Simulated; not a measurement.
# Ni2ScSn, PBE: a self-consistent calculation at fixed positions

Program: an electronic-structure code (development build), plane waves with its own PAW datasets. The cell is a known structure type with other elements put in, then strained and with its atoms displaced. It was generated, and needn't be a real material.

## Input

Lengths are in Å, energies in eV and positions fractional. Keys for the starting density, mixing and convergence are left out.

```yaml
crystal:
  lattice:
    - [-0.013224, 3.047737, 3.037778]
    - [3.029196, 0.000549, 3.024006]
    - [3.030869, 3.035637, -0.001124]
  atoms:
    - { symbol: Ni, position: [0.302156, 0.228227, 0.237261] }
    - { symbol: Ni, position: [0.750372, 0.816962, 0.742759] }
    - { symbol: Sc, position: [0.500081, 0.497388, 0.550966] }
    - { symbol: Sn, position: [0.971642, 0.044841, 0.013724] }
kpoints:
  mp_grid: { grid: [5, 5, 5], shift: [0.5, 0.0, 0.5] }
magnetization:
  spin_polarized: false
scf:
  occupations: { method: fermi_dirac }
  lower_state_search: "off"
hamiltonian:
  pseudopotentials: { kind: paw }
  xc: pbe
basis:
  ecutwfc: 420
```

## Result

- Free energy: -19840.9005 eV per cell, -4960.2251 eV per atom (its zero depends on the PAW datasets)
- Energy extrapolated to zero smearing: -19840.8670 eV per cell
- Valence electrons: 61
- k-points at the start of the run: 63
- Spin: not polarised

Electrons near each atom are the smooth valence density's integral over a sphere (radii in Å: Ni 1.38, Sc 1.40, Sn 1.40). The spheres may overlap, only waves up to 11 Å⁻¹ are summed, and the values aren't ionic charges.

| Atom | Electrons |
|---|---|
| Ni 1 | 17.97 |
| Ni 2 | 17.93 |
| Sc 3 | 10.02 |
| Sn 4 | 12.71 |

Long-wave Fourier components of the smooth valence density, as the integral over the cell of the density times exp(-iG·r), in electrons:

| h k l | d, Å | Re | Im |
|---|---|---|---|
| 1 0 0 | 3.521 | -2.81 | 2.43 |
| 0 0 1 | 3.503 | 2.88 | 1.52 |
| 1 1 1 | 3.501 | -1.59 | 1.36 |
| 0 1 0 | 3.500 | 9.66 | -3.84 |
| 1 0 1 | 3.041 | -12.7 | 1.50 |
| 0 1 1 | 3.037 | -12.3 | -2.86 |
| 1 1 0 | 3.031 | -11.4 | 7.54 |
| 1 -1 0 | 2.153 | 29.7 | 1.99 |
| 2 1 1 | 2.151 | 30.4 | -10.3 |
| 1 0 -1 | 2.151 | 31.0 | -2.06 |
| 1 1 2 | 2.145 | 30.6 | -8.10 |
| 0 1 -1 | 2.143 | 30.7 | -4.01 |
| 1 2 1 | 2.140 | 28.1 | -11.5 |
| 2 0 1 | 1.838 | 6.73 | 0.82 |

This state isn't known to be the ground state. Spin polarisation was switched off, and a magnetic state may lie much lower.
